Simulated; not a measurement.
# F6O4H2Bi2, r2SCAN: a self-consistent calculation at fixed positions

Program: an electronic-structure code (development build), plane waves with its own PAW datasets. The cell is a known structure type with other elements put in, at an estimated volume. It was generated, and needn't be a real material.

## Input

Lengths are in Å, energies in eV and positions fractional. Keys for the starting density, mixing and convergence are left out.

```yaml
crystal:
  lattice:
    - [0.0, 6.002118, 0.0]
    - [5.1051, 0.0, 0.0]
    - [2.55255, 3.001059, -6.564497]
  atoms:
    - { symbol: F, position: [0.5, 0.5, 0.5] }
    - { symbol: F, position: [0.5, 0.0, 0.5] }
    - { symbol: O, position: [0.313, 0.304, 0.874] }
    - { symbol: O, position: [0.313, 0.822, 0.874] }
    - { symbol: O, position: [0.687, 0.178, 0.126] }
    - { symbol: O, position: [0.687, 0.696, 0.126] }
    - { symbol: H, position: [0.3864, 0.1364, 0.7272] }
    - { symbol: H, position: [0.6136, 0.8636, 0.2728] }
    - { symbol: F, position: [0.698, 0.161, 0.678] }
    - { symbol: F, position: [0.124, 0.161, 0.678] }
    - { symbol: F, position: [0.302, 0.839, 0.322] }
    - { symbol: F, position: [0.876, 0.839, 0.322] }
    - { symbol: Bi, position: [0.8808, 0.6308, 0.7384] }
    - { symbol: Bi, position: [0.1192, 0.3692, 0.2616] }
kpoints:
  mp_grid: { grid: [4, 4, 3], shift: [0.0, 0.0, 0.5] }
magnetization:
  spin_polarized: false
scf:
  occupations: { method: fermi_dirac, width: 0.0629 }
  lower_state_search: "off"
hamiltonian:
  pseudopotentials: { kind: paw }
  xc: r2scan
basis:
  ecutwfc: 500
```

## Result

- Free energy: -31956.1786 eV per cell, -2282.5842 eV per atom (its zero depends on the PAW datasets)
- Energy extrapolated to zero smearing: -31956.0402 eV per cell
- Valence electrons: 98
- k-points at the start of the run: 26
- Spin: not polarised

Electrons near each atom are the smooth valence density's integral over a sphere (radii in Å: F 0.96, O 0.95, H 0.66, Bi 1.40). The spheres may overlap, only waves up to 11 Å⁻¹ are summed, and the values aren't ionic charges.

| Atom | Electrons |
|---|---|
| F 1 | 6.47 |
| F 2 | 6.47 |
| O 3 | 5.22 |
| O 4 | 5.22 |
| O 5 | 5.22 |
| O 6 | 5.22 |
| H 7 | 0.37 |
| H 8 | 0.37 |
| F 9 | 6.59 |
| F 10 | 6.59 |
| F 11 | 6.59 |
| F 12 | 6.59 |
| Bi 13 | 12.08 |
| Bi 14 | 12.08 |

Long-wave Fourier components of the smooth valence density, as its integral over the cell times exp(-iG·r), in electrons:

| h k l | d, Å | Re | Im |
|---|---|---|---|
| 0 0 1 | 6.564 | -11.3 | 0.00 |
| 1 0 0 | 5.459 | -0.67 | 0.00 |
| 1 0 1 | 5.459 | 0.67 | 0.00 |
| 0 1 0 | 4.758 | 1.08 | 0.00 |
| 0 1 1 | 4.758 | 1.08 | 0.00 |
| 1 0 2 | 3.536 | -5.39 | 0.00 |
| 1 0 -1 | 3.536 | 5.39 | 0.00 |
| 1 1 0 | 3.346 | -13.7 | 0.00 |
| 1 1 2 | 3.346 | 13.7 | 0.00 |
| 1 -1 1 | 3.346 | 13.7 | 0.00 |
| 1 -1 -1 | 3.346 | -13.7 | 0.00 |
| 0 1 2 | 3.323 | -10.2 | 0.00 |
| 0 1 -1 | 3.323 | -10.2 | 0.00 |
| 0 0 2 | 3.282 | -20.2 | 0.00 |

This state isn't known to be the ground state.
